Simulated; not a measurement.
# Ca3Mn2O8, PBEsol: a self-consistent calculation at fixed positions

Program: an electronic-structure code (development build), plane waves with its own PAW datasets. The cell is a known structure type with other elements put in, at an estimated volume. It was generated, and needn't be a real material.

## Input

Lengths are in Å, energies in eV and positions fractional. Keys for the starting density, mixing and convergence are left out.

```yaml
crystal:
  lattice:
    - [5.47506857, 0.0, 0.0]
    - [-2.73753428, 4.74155296, 0.0]
    - [-2.73753428, 1.58051732, 6.52549357]
  atoms:
    - { symbol: Ca, position: [0.0, 0.0, 0.0] }
    - { symbol: Ca, position: [0.7975, 0.2025, 0.3925] }
    - { symbol: Ca, position: [0.2025, 0.7975, 0.6075] }
    - { symbol: Mn, position: [0.5945, 0.4055, 0.7835] }
    - { symbol: Mn, position: [0.4055, 0.5945, 0.2165] }
    - { symbol: O, position: [0.6749, 0.3251, 0.0247] }
    - { symbol: O, position: [0.3251, 0.6749, 0.9753] }
    - { symbol: O, position: [0.7274, 0.2726, 0.6999] }
    - { symbol: O, position: [0.7274, 0.7549, 0.6999] }
    - { symbol: O, position: [0.2451, 0.2726, 0.6999] }
    - { symbol: O, position: [0.2726, 0.7274, 0.3001] }
    - { symbol: O, position: [0.7549, 0.7274, 0.3001] }
    - { symbol: O, position: [0.2726, 0.2451, 0.3001] }
kpoints:
  mp_grid: { grid: [4, 4, 3], shift: [0.5, 0.5, 0.0] }
magnetization:
  spin_polarized: false
scf:
  occupations: { method: fermi_dirac }
  lower_state_search: "off"
hamiltonian:
  pseudopotentials: { kind: paw }
  xc: pbesol
basis:
  ecutwfc: 420
```

## Result

- Free energy: -17612.7810 eV per cell, -1354.8293 eV per atom (its zero depends on the PAW datasets)
- Energy extrapolated to zero smearing: -17612.5955 eV per cell
- Valence electrons: 108
- k-points at the start of the run: 16
- Spin: not polarised

Electrons near each atom are the smooth valence density's integral over a sphere (radii in Å: Ca 1.40, Mn 1.40, O 0.95). The spheres may overlap, only waves up to 11 Å⁻¹ are summed, and the values aren't ionic charges.

| Atom | Electrons |
|---|---|
| Ca 1 | 8.32 |
| Ca 2 | 8.35 |
| Ca 3 | 8.35 |
| Mn 4 | 18.72 |
| Mn 5 | 18.72 |
| O 6 | 5.78 |
| O 7 | 5.78 |
| O 8 | 5.75 |
| O 9 | 5.75 |
| O 10 | 5.75 |
| O 11 | 5.75 |
| O 12 | 5.75 |
| O 13 | 5.75 |

Long-wave Fourier components of the smooth valence density, as its integral over the cell times exp(-iG·r), in electrons:

| h k l | d, Å | Re | Im |
|---|---|---|---|
| 0 0 1 | 6.526 | 1.59 | 0.00 |
| 0 1 0 | 4.608 | -16.4 | 0.00 |
| 1 -1 -1 | 4.608 | -16.4 | 0.00 |
| 1 0 0 | 4.608 | -16.4 | 0.00 |
| 0 1 1 | 4.267 | 8.87 | 0.00 |
| 1 0 -1 | 4.267 | 8.87 | 0.00 |
| 1 -1 0 | 4.267 | 8.87 | 0.00 |
| 0 1 -1 | 3.405 | -16.3 | 0.00 |
| 1 0 1 | 3.405 | -16.3 | 0.00 |
| 1 -1 -2 | 3.405 | -16.3 | 0.00 |
| 0 0 2 | 3.263 | -24.9 | 0.00 |
| 0 1 2 | 3.019 | 27.2 | 0.00 |
| 1 0 -2 | 3.019 | 27.2 | 0.00 |
| 1 -1 1 | 3.019 | 27.2 | 0.00 |

This state isn't known to be the ground state.
